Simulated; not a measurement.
# Pt12Y4, r2SCAN: a self-consistent calculation at fixed positions

Program: an electronic-structure code (development build), plane waves with its own PAW datasets. The cell is a slab in vacuum. It was generated, and needn't be a real material.

## Input

Lengths are in Å, energies in eV and positions fractional. Keys for the starting density, mixing and convergence are left out.

```yaml
crystal:
  lattice:
    - [4.119021, 0.0, 0.0]
    - [-0.021779, 5.986982, 0.0]
    - [0.0, 0.0, 27.36007065]
  atoms:
    - { symbol: Pt, position: [0.966061, 0.109092, 0.3704119] }
    - { symbol: Pt, position: [0.005351, 0.643228, 0.46520901] }
    - { symbol: Pt, position: [0.975916, 0.12273, 0.57607195] }
    - { symbol: Pt, position: [0.920127, 0.631015, 0.68832912] }
    - { symbol: Pt, position: [0.458047, 0.839857, 0.31067171] }
    - { symbol: Pt, position: [0.497232, 0.341392, 0.42017425] }
    - { symbol: Pt, position: [0.481265, 0.876484, 0.52987355] }
    - { symbol: Pt, position: [0.42137, 0.354009, 0.63877967] }
    - { symbol: Pt, position: [0.518661, 0.418495, 0.31346246] }
    - { symbol: Pt, position: [0.436278, 0.880245, 0.41703456] }
    - { symbol: Pt, position: [0.446955, 0.421487, 0.52193018] }
    - { symbol: Pt, position: [0.475433, 0.856446, 0.62848594] }
    - { symbol: "Y", position: [0.966573, 0.600504, 0.36903536] }
    - { symbol: "Y", position: [0.006346, 0.11714, 0.47229618] }
    - { symbol: "Y", position: [0.936075, 0.598599, 0.57690818] }
    - { symbol: "Y", position: [0.936106, 0.100333, 0.68932829] }
kpoints:
  mp_grid: { grid: [5, 3, 1], shift: [0.0, 0.0, 0.0] }
magnetization:
  spin_polarized: false
scf:
  occupations: { method: fermi_dirac }
hamiltonian:
  pseudopotentials: { kind: paw }
  xc: r2scan
efield:
  axis: 3
  dipole_correction: true
  amplitude: -0.078
basis:
  ecutwfc: 500
```

## Result

- Free energy: -165888.3650 eV per cell, -10368.0228 eV per atom (its zero depends on the PAW datasets)
- Energy extrapolated to zero smearing: -165888.1908 eV per cell
- Valence electrons: 260
- k-points at the start of the run: 8
- Spin: not polarised

Electrons near each atom are the smooth valence density's integral over a sphere (radii in Å: Pt 1.40, Y 1.40). The spheres may overlap, only waves up to 11 Å⁻¹ are summed, and the values aren't ionic charges.

| Atom | Electrons |
|---|---|
| Pt 1 | 16.94 |
| Pt 2 | 17.07 |
| Pt 3 | 16.95 |
| Pt 4 | 16.84 |
| Pt 5 | 16.83 |
| Pt 6 | 17.05 |
| Pt 7 | 17.03 |
| Pt 8 | 16.90 |
| Pt 9 | 16.92 |
| Pt 10 | 17.08 |
| Pt 11 | 17.04 |
| Pt 12 | 16.96 |
| Y 13 | 9.11 |
| Y 14 | 9.09 |
| Y 15 | 9.03 |
| Y 16 | 8.80 |

Long-wave Fourier components of the smooth valence density, as its integral over the cell times exp(-iG·r), in electrons:

| h k l | d, Å | Re | Im |
|---|---|---|---|
| 0 0 1 | 27.360 | -188 | -4.98 |
| 0 0 2 | 13.680 | 42.7 | 5.00 |
| 0 0 3 | 9.120 | 47.4 | -1.60 |
| 0 0 4 | 6.840 | -36.1 | 0.49 |
| 0 1 0 | 5.987 | -2.75 | 8.93 |
| 0 1 1 | 5.849 | -2.20 | -4.99 |
| 0 1 -1 | 5.849 | 0.53 | -2.51 |
| 0 1 2 | 5.485 | 6.79 | -3.02 |
| 0 1 -2 | 5.485 | 3.76 | -4.03 |
| 0 0 5 | 5.472 | -12.3 | -2.94 |
| 0 1 3 | 5.005 | -0.25 | 2.86 |
| 0 1 -3 | 5.005 | -0.71 | -2.44 |
| 0 0 6 | 4.560 | 21.8 | 2.77 |
| 0 1 4 | 4.505 | -16.3 | 5.07 |

This state isn't known to be the ground state.
